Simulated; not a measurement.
# Li3Ho3Mn3, PBE: a self-consistent calculation at fixed positions

Program: an electronic-structure code (development build), plane waves with its own PAW datasets. The cell is a known structure type with other elements put in, at an estimated volume. It was generated, and needn't be a real material.

## Input

Lengths are in Å, energies in eV and positions fractional. Keys for the starting density, mixing and convergence are left out.

```yaml
crystal:
  lattice:
    - [3.35160116, 5.80514365, 0.0]
    - [-3.35160116, 5.80514365, 0.0]
    - [0.0, 0.0, 4.08373555]
  atoms:
    - { symbol: Li, position: [0.2513, 0.7487, 0.0] }
    - { symbol: Li, position: [0.7487, 0.0, 0.0] }
    - { symbol: Li, position: [0.0, 0.2513, 0.0] }
    - { symbol: Ho, position: [0.5764, 0.4236, 0.5] }
    - { symbol: Ho, position: [0.4236, 0.0, 0.5] }
    - { symbol: Ho, position: [0.0, 0.5764, 0.5] }
    - { symbol: Mn, position: [0.0, 0.0, 0.5] }
    - { symbol: Mn, position: [0.3333, 0.3334, 0.0] }
    - { symbol: Mn, position: [0.6667, 0.6666, 0.0] }
kpoints:
  mp_grid: { grid: [3, 3, 5], shift: [0.0, 0.0, 0.0] }
magnetization:
  spin_polarized: true
scf:
  occupations: { method: fermi_dirac }
hamiltonian:
  pseudopotentials: { kind: paw }
  xc: pbe
basis:
  ecutwfc: 420
```

## Result

- Free energy: -46264.7793 eV per cell, -5140.5310 eV per atom (its zero depends on the PAW datasets)
- Energy extrapolated to zero smearing: -46264.5302 eV per cell
- Valence electrons: 117
- k-points at the start of the run: 23 (the crystal's symmetry wasn't imposed)
- Spin: collinear
- Total spin moment of the cell: about 19.6 μB

Electrons near each atom are the smooth valence density's integral over a sphere (radii in Å: Li 1.40, Ho 1.40, Mn 1.40). The spheres may overlap, only waves up to 11 Å⁻¹ are summed, and the values aren't ionic charges. The spin moments are the program's own, from other spheres that don't overlap.

| Atom | Electrons | Spin moment, μB |
|---|---|---|
| Li 1 | 3.07 | -0.06 |
| Li 2 | 3.08 | -0.06 |
| Li 3 | 3.07 | -0.06 |
| Ho 4 | 19.04 | 3.52 |
| Ho 5 | 19.04 | 3.52 |
| Ho 6 | 19.04 | 3.52 |
| Mn 7 | 14.19 | 3.49 |
| Mn 8 | 14.40 | 2.94 |
| Mn 9 | 14.40 | 2.94 |

Long-wave Fourier components of the smooth valence density, as its integral over the cell times exp(-iG·r), in electrons:

| h k l | d, Å | Re | Im |
|---|---|---|---|
| 1 1 0 | 5.805 | -11.6 | 0.00 |
| 0 1 0 | 5.805 | -11.6 | 0.00 |
| 1 0 0 | 5.805 | -11.6 | 0.00 |
| 0 0 1 | 4.084 | -29.3 | 0.00 |
| 1 2 0 | 3.352 | 13.7 | -21.1 |
| 2 1 0 | 3.352 | 13.7 | 21.1 |
| 1 -1 0 | 3.352 | 13.7 | -21.1 |
| 1 1 1 | 3.340 | -8.87 | 0.00 |
| 1 1 -1 | 3.340 | -8.87 | 0.00 |
| 0 1 1 | 3.340 | -8.88 | 0.00 |
| 0 1 -1 | 3.340 | -8.88 | 0.00 |
| 1 0 1 | 3.340 | -8.87 | 0.00 |
| 1 0 -1 | 3.340 | -8.87 | 0.00 |
| 2 2 0 | 2.903 | 26.4 | 0.00 |

This state isn't known to be the ground state. An open f shell has many self-consistent states, and a run often ends in a higher one.
